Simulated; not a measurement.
# HoPtGe3, a composed functional: a self-consistent calculation at fixed positions

Program: an electronic-structure code (development build), plane waves with its own PAW datasets. The cell is a known structure type with other elements put in, then strained and with its atoms displaced. It was generated, and needn't be a real material.

## Input

Lengths are in Å, energies in eV and positions fractional. Keys for the starting density, mixing and convergence are left out.

```yaml
crystal:
  lattice:
    - [-0.040401, 4.367374, -0.058874]
    - [4.311349, -0.040401, -0.004475]
    - [2.140519, 2.229852, -4.784271]
  atoms:
    - { symbol: Ho, position: [0.075229, 0.011435, 0.970244] }
    - { symbol: Pt, position: [0.632035, 0.659889, 0.670236] }
    - { symbol: Ge, position: [0.445443, 0.409113, 0.132848] }
    - { symbol: Ge, position: [0.77159, 0.324912, 0.389298] }
    - { symbol: Ge, position: [0.235609, 0.746254, 0.53531] }
kpoints:
  mp_grid: { grid: [5, 5, 4], shift: [0.0, 0.5, 0.5] }
magnetization:
  spin_polarized: false
scf:
  occupations: { method: gaussian, width: 0.0631 }
  lower_state_search: "off"
hamiltonian:
  pseudopotentials: { kind: paw }
  xc: { exchange: { rpw86: 0.5, b88: 0.5 }, correlation: pbe }
basis:
  ecutwfc: 420
```

## Result

- Free energy: -36895.8506 eV per cell, -7379.1701 eV per atom (its zero depends on the PAW datasets)
- Energy extrapolated to zero smearing: -36895.8171 eV per cell
- Valence electrons: 81
- k-points at the start of the run: 50
- Spin: not polarised

Electrons near each atom are the smooth valence density's integral over a sphere (radii in Å: Ho 1.40, Pt 1.40, Ge 1.40). The spheres may overlap, only waves up to 11 Å⁻¹ are summed, and the values aren't ionic charges.

| Atom | Electrons |
|---|---|
| Ho 1 | 19.08 |
| Pt 2 | 17.64 |
| Ge 3 | 13.49 |
| Ge 4 | 13.29 |
| Ge 5 | 13.57 |

Long-wave Fourier components of the smooth valence density, as its integral over the cell times exp(-iG·r), in electrons:

| h k l | d, Å | Re | Im |
|---|---|---|---|
| 0 0 1 | 4.751 | -2.74 | 2.20 |
| 1 0 1 | 4.009 | 8.55 | -10.4 |
| 0 1 1 | 3.929 | -5.96 | -6.98 |
| 1 0 0 | 3.926 | -2.80 | -1.24 |
| 0 1 0 | 3.922 | -5.85 | 5.27 |
| 1 -1 0 | 3.096 | 14.2 | -9.64 |
| 1 1 1 | 3.039 | 13.8 | -1.24 |
| 1 -1 1 | 2.615 | 23.8 | 3.17 |
| 1 0 2 | 2.598 | 7.75 | 3.43 |
| 1 1 2 | 2.585 | 26.7 | 2.08 |
| 1 -1 -1 | 2.573 | 31.1 | -11.0 |
| 0 1 2 | 2.555 | 27.2 | 14.1 |
| 0 1 -1 | 2.550 | 29.4 | -16.2 |
| 1 1 0 | 2.536 | 29.0 | -12.0 |

This state isn't known to be the ground state.
